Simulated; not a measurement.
# P2Pd2Sr, a composed functional: a self-consistent calculation at fixed positions

Program: an electronic-structure code (development build), plane waves with its own PAW datasets. The cell matches entry 1538576 of the Crystallography Open Database, at 1.004 times its volume per atom.

## Input

Lengths are in Å, energies in eV and positions fractional. Keys for the starting density, mixing and convergence are left out.

```yaml
crystal:
  lattice:
    - [0.0, 4.247081, 0.0]
    - [4.247081, 0.0, 0.0]
    - [2.12354, 2.12354, -4.866468]
  atoms:
    - { symbol: P, position: [0.386, 0.386, 0.228] }
    - { symbol: P, position: [0.614, 0.614, 0.772] }
    - { symbol: Pd, position: [0.75, 0.25, 0.5] }
    - { symbol: Pd, position: [0.25, 0.75, 0.5] }
    - { symbol: Sr, position: [0.0, 0.0, 0.0] }
kpoints:
  mp_grid: { grid: [5, 5, 4], shift: [0.5, 0.5, 0.0] }
magnetization:
  spin_polarized: false
scf:
  occupations: { method: cold, width: 0.2389 }
  lower_state_search: "off"
hamiltonian:
  pseudopotentials: { kind: paw }
  xc:
    exchange: { pbe: { weight: 1.0, kappa: 1.227, mu: 0.1421 } }
    correlation: lda
basis:
  ecutwfc: 420
```

## Result

- Free energy: -18995.1962 eV per cell, -3799.0392 eV per atom (its zero depends on the PAW datasets)
- Energy extrapolated to zero smearing: -18995.2011 eV per cell
- Valence electrons: 56
- k-points at the start of the run: 33
- Spin: not polarised

Electrons near each atom are the smooth valence density's integral over a sphere (radii in Å: P 1.39, Pd 1.40, Sr 1.40). The spheres may overlap, only waves up to 11 Å⁻¹ are summed, and the values aren't ionic charges.

| Atom | Electrons |
|---|---|
| P 1 | 4.83 |
| P 2 | 4.83 |
| Pd 3 | 17.47 |
| Pd 4 | 17.47 |
| Sr 5 | 8.14 |

Long-wave Fourier components of the smooth valence density, as its integral over the cell times exp(-iG·r), in electrons:

| h k l | d, Å | Re | Im |
|---|---|---|---|
| 0 0 1 | 4.867 | -22.2 | 0.00 |
| 0 1 1 | 3.893 | 1.90 | 0.00 |
| 0 1 0 | 3.893 | 1.90 | 0.00 |
| 1 0 0 | 3.893 | 1.90 | 0.00 |
| 1 0 1 | 3.893 | 1.90 | 0.00 |
| 1 1 1 | 3.003 | -15.2 | 0.00 |
| 1 -1 0 | 3.003 | -15.2 | 0.00 |
| 0 1 2 | 2.578 | 5.04 | 0.00 |
| 0 1 -1 | 2.578 | 5.05 | 0.00 |
| 1 0 -1 | 2.578 | 5.05 | 0.00 |
| 1 0 2 | 2.578 | 5.04 | 0.00 |
| 1 1 0 | 2.556 | 24.3 | 0.00 |
| 1 1 2 | 2.556 | 24.3 | 0.00 |
| 1 -1 1 | 2.556 | 24.3 | 0.00 |

This state isn't known to be the ground state.
